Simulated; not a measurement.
# K2F6RhNa, r2SCAN: a self-consistent calculation at fixed positions

Program: an electronic-structure code (development build), plane waves with its own PAW datasets. The cell is disordered. It was generated, and needn't be a real material.

## Input

Lengths are in Å, energies in eV and positions fractional. Keys for the starting density, mixing and convergence are left out.

```yaml
crystal:
  lattice:
    - [4.685329, 1.482348, -0.033853]
    - [0.025739, 6.204713, 0.7991]
    - [0.535554, 0.043362, 5.196872]
  atoms:
    - { symbol: K, position: [0.503451, 0.727159, 0.178825] }
    - { symbol: K, position: [0.089026, 0.410251, 0.521408] }
    - { symbol: F, position: [0.941901, 0.410916, 0.044751] }
    - { symbol: F, position: [0.12778, 0.885271, 0.526322] }
    - { symbol: F, position: [0.326091, 0.710844, 0.741937] }
    - { symbol: F, position: [0.143372, 0.990985, 0.797385] }
    - { symbol: F, position: [0.567479, 0.474945, 0.685205] }
    - { symbol: F, position: [0.188349, 0.180189, 0.968978] }
    - { symbol: Rh, position: [0.778377, 0.119625, 0.090664] }
    - { symbol: Na, position: [0.64416, 0.983359, 0.62684] }
kpoints:
  mp_grid: { grid: [4, 3, 4], shift: [0.0, 0.0, 0.0] }
magnetization:
  spin_polarized: false
scf:
  occupations: { method: fermi_dirac }
  lower_state_search: "off"
hamiltonian:
  pseudopotentials: { kind: paw }
  xc: r2scan
basis:
  ecutwfc: 500
```

## Result

- Free energy: -15833.2631 eV per cell, -1583.3263 eV per atom (its zero depends on the PAW datasets)
- Energy extrapolated to zero smearing: -15833.1341 eV per cell
- Valence electrons: 86
- k-points at the start of the run: 26
- Spin: not polarised

Electrons near each atom are the smooth valence density's integral over a sphere (radii in Å: K 1.40, F 0.96, Rh 1.40, Na 1.40). The spheres may overlap, only waves up to 11 Å⁻¹ are summed, and the values aren't ionic charges.

| Atom | Electrons |
|---|---|
| K 1 | 7.89 |
| K 2 | 7.86 |
| F 3 | 6.74 |
| F 4 | 6.76 |
| F 5 | 6.74 |
| F 6 | 6.74 |
| F 7 | 6.67 |
| F 8 | 6.73 |
| Rh 9 | 15.95 |
| Na 10 | 8.28 |

Long-wave Fourier components of the smooth valence density, as its integral over the cell times exp(-iG·r), in electrons:

| h k l | d, Å | Re | Im |
|---|---|---|---|
| 0 1 0 | 5.925 | 12.1 | -5.44 |
| 0 0 1 | 5.168 | 7.88 | 11.4 |
| 1 0 0 | 4.677 | 4.74 | 0.23 |
| 1 1 0 | 4.343 | 14.4 | -10.8 |
| 0 1 1 | 4.134 | -0.08 | -12.9 |
| 0 1 -1 | 3.693 | 9.48 | -15.4 |
| 1 1 1 | 3.570 | 4.62 | -3.19 |
| 1 0 1 | 3.568 | 16.8 | 5.03 |
| 1 0 -1 | 3.376 | -8.09 | 10.9 |
| 1 -1 0 | 3.238 | -7.30 | 16.7 |
| 1 1 -1 | 3.124 | 0.81 | -13.8 |
| 0 2 0 | 2.963 | 10.2 | -0.22 |
| 1 2 0 | 2.920 | 12.5 | 19.5 |
| 1 -1 -1 | 2.773 | -9.40 | 1.61 |

This state isn't known to be the ground state.
